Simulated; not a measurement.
# Au2Pt2O14Li4C2, a composed functional: a self-consistent calculation at fixed positions

Program: an electronic-structure code (development build), plane waves with its own PAW datasets. The cell is a stack of two films. It was generated, and needn't be a real material.

## Input

Lengths are in Å, energies in eV and positions fractional. Keys for the starting density, mixing and convergence are left out.

```yaml
crystal:
  lattice:
    - [5.335829, 0.03127, -0.003562]
    - [2.528755, -6.283902, 0.023945]
    - [-0.007003, -0.042121, 10.352391]
  atoms:
    - { symbol: Au, position: [0.88407, 0.76018, 0.207606] }
    - { symbol: Au, position: [0.587542, 0.355987, 0.33058] }
    - { symbol: Pt, position: [0.180206, 0.187435, 0.065393] }
    - { symbol: Pt, position: [0.300149, 0.939476, 0.468854] }
    - { symbol: O, position: [0.569354, 0.94845, 0.233272] }
    - { symbol: O, position: [0.62826, 0.569112, 0.417445] }
    - { symbol: O, position: [0.072947, 0.854834, 0.087888] }
    - { symbol: O, position: [0.4281, 0.421805, 0.16996] }
    - { symbol: O, position: [0.904814, 0.170915, 0.305203] }
    - { symbol: O, position: [0.865224, 0.543361, 0.1167] }
    - { symbol: O, position: [0.409866, 0.24855, 0.451422] }
    - { symbol: O, position: [0.036075, 0.718939, 0.370856] }
    - { symbol: Li, position: [0.839307, 0.256031, 0.675126] }
    - { symbol: Li, position: [0.695021, 0.528692, 0.907904] }
    - { symbol: Li, position: [0.758226, 0.003104, 0.864285] }
    - { symbol: Li, position: [0.90546, 0.73419, 0.630709] }
    - { symbol: C, position: [0.342903, 0.869774, 0.749501] }
    - { symbol: C, position: [0.263798, 0.370712, 0.797441] }
    - { symbol: O, position: [0.482161, 0.827147, 0.650602] }
    - { symbol: O, position: [0.113287, 0.427688, 0.889902] }
    - { symbol: O, position: [0.468886, 0.837084, 0.844494] }
    - { symbol: O, position: [0.056974, 0.93447, 0.736995] }
    - { symbol: O, position: [0.129655, 0.413884, 0.694531] }
    - { symbol: O, position: [0.540117, 0.326038, 0.797795] }
kpoints:
  mp_grid: { grid: [4, 3, 2], shift: [0.5, 0.5, 0.5] }
magnetization:
  spin_polarized: false
scf:
  occupations: { method: fermi_dirac }
  lower_state_search: "off"
hamiltonian:
  pseudopotentials: { kind: paw }
  xc: { exchange: r2scan, correlation: pbesol }
basis:
  ecutwfc: 500
```

## Result

- Free energy: -60727.8459 eV per cell, -2530.3269 eV per atom (its zero depends on the PAW datasets)
- Energy extrapolated to zero smearing: -60727.6456 eV per cell
- Valence electrons: 178
- k-points at the start of the run: 12
- Spin: not polarised

Electrons near each atom are the smooth valence density's integral over a sphere (radii in Å: Au 1.40, Pt 1.40, O 0.95, Li 1.40, C 1.06). The spheres may overlap, only waves up to 11 Å⁻¹ are summed, and the values aren't ionic charges.

| Atom | Electrons |
|---|---|
| Au 1 | 19.16 |
| Au 2 | 19.12 |
| Pt 3 | 16.38 |
| Pt 4 | 16.46 |
| O 5 | 5.71 |
| O 6 | 5.63 |
| O 7 | 5.56 |
| O 8 | 5.54 |
| O 9 | 5.71 |
| O 10 | 5.66 |
| O 11 | 5.54 |
| O 12 | 5.57 |
| Li 13 | 2.78 |
| Li 14 | 2.71 |
| Li 15 | 2.72 |
| Li 16 | 2.62 |
| C 17 | 6.25 |
| C 18 | 5.99 |
| O 19 | 6.06 |
| O 20 | 6.05 |
| O 21 | 6.18 |
| O 22 | 5.83 |
| O 23 | 6.03 |
| O 24 | 5.87 |

Long-wave Fourier components of the smooth valence density, as its integral over the cell times exp(-iG·r), in electrons:

| h k l | d, Å | Re | Im |
|---|---|---|---|
| 0 0 1 | 10.352 | -3.31 | -30.1 |
| 0 1 0 | 6.298 | 4.26 | -0.79 |
| 0 1 1 | 5.400 | -5.80 | -2.87 |
| 0 1 -1 | 5.362 | -6.70 | -10.7 |
| 0 0 2 | 5.176 | -23.5 | 6.61 |
| 1 0 0 | 4.962 | -2.24 | -12.3 |
| 1 1 0 | 4.863 | -7.57 | -4.31 |
| 1 0 -1 | 4.482 | 2.09 | 3.21 |
| 1 0 1 | 4.467 | 43.1 | -4.73 |
| 1 1 1 | 4.405 | -3.99 | 1.54 |
| 1 1 -1 | 4.398 | -33.1 | 9.20 |
| 0 1 2 | 4.015 | 22.1 | -16.3 |
| 0 1 -2 | 3.983 | -2.54 | 2.38 |
| 1 0 -2 | 3.590 | 6.09 | -2.08 |

This state isn't known to be the ground state.
